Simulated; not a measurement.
# MnCo3F, r2SCAN: a self-consistent calculation at fixed positions

Program: an electronic-structure code (development build), plane waves with its own PAW datasets. The cell is a known structure type with other elements put in, at an estimated volume. It was generated, and needn't be a real material.

## Input

Lengths are in Å, energies in eV and positions fractional. Keys for the starting density, mixing and convergence are left out.

```yaml
crystal:
  lattice:
    - [3.64946812, 0.0, 0.0]
    - [0.0, 3.64946812, 0.0]
    - [0.0, 0.0, 3.64946812]
  atoms:
    - { symbol: Mn, position: [0.0, 0.0, 0.0] }
    - { symbol: Co, position: [0.0, 0.5, 0.5] }
    - { symbol: Co, position: [0.5, 0.0, 0.5] }
    - { symbol: Co, position: [0.5, 0.5, 0.0] }
    - { symbol: F, position: [0.5, 0.5, 0.5] }
kpoints:
  mp_grid: { grid: [5, 5, 5], shift: [0.0, 0.0, 0.0] }
magnetization:
  spin_polarized: true
scf:
  occupations: { method: tetrahedron }
hamiltonian:
  pseudopotentials: { kind: paw }
  xc: r2scan
basis:
  ecutwfc: 500
```

## Result

- Free energy: -20102.8112 eV per cell, -4020.5622 eV per atom (its zero depends on the PAW datasets)
- Valence electrons: 73
- k-points at the start of the run: 10
- Spin: collinear
- Total spin moment of the cell: about 8.7 μB

Electrons near each atom are the smooth valence density's integral over a sphere (radii in Å: Mn 1.40, Co 1.39, F 0.96). The spheres may overlap, only waves up to 11 Å⁻¹ are summed, and the values aren't ionic charges. The spin moments are the program's own, from other spheres that don't overlap.

| Atom | Electrons | Spin moment, μB |
|---|---|---|
| Mn 1 | 14.79 | 3.57 |
| Co 2 | 17.66 | 1.65 |
| Co 3 | 17.66 | 1.65 |
| Co 4 | 17.66 | 1.65 |
| F 5 | 7.12 | 0.12 |

Long-wave Fourier components of the smooth valence density, as its integral over the cell times exp(-iG·r), in electrons:

| h k l | d, Å | Re | Im |
|---|---|---|---|
| 0 0 1 | 3.650 | -7.77 | 0.00 |
| 0 1 0 | 3.650 | -7.77 | 0.00 |
| 1 0 0 | 3.650 | -7.77 | 0.00 |
| 0 1 1 | 2.581 | 2.52 | 0.00 |
| 0 1 -1 | 2.581 | 2.52 | 0.00 |
| 1 0 1 | 2.581 | 2.52 | 0.00 |
| 1 0 -1 | 2.581 | 2.52 | 0.00 |
| 1 1 0 | 2.581 | 2.52 | 0.00 |
| 1 -1 0 | 2.581 | 2.52 | 0.00 |
| 1 1 1 | 2.107 | 33.8 | 0.00 |
| 1 1 -1 | 2.107 | 33.8 | 0.00 |
| 1 -1 1 | 2.107 | 33.8 | 0.00 |
| 1 -1 -1 | 2.107 | 33.8 | 0.00 |
| 0 0 2 | 1.825 | 36.9 | 0.00 |

This state isn't known to be the ground state.
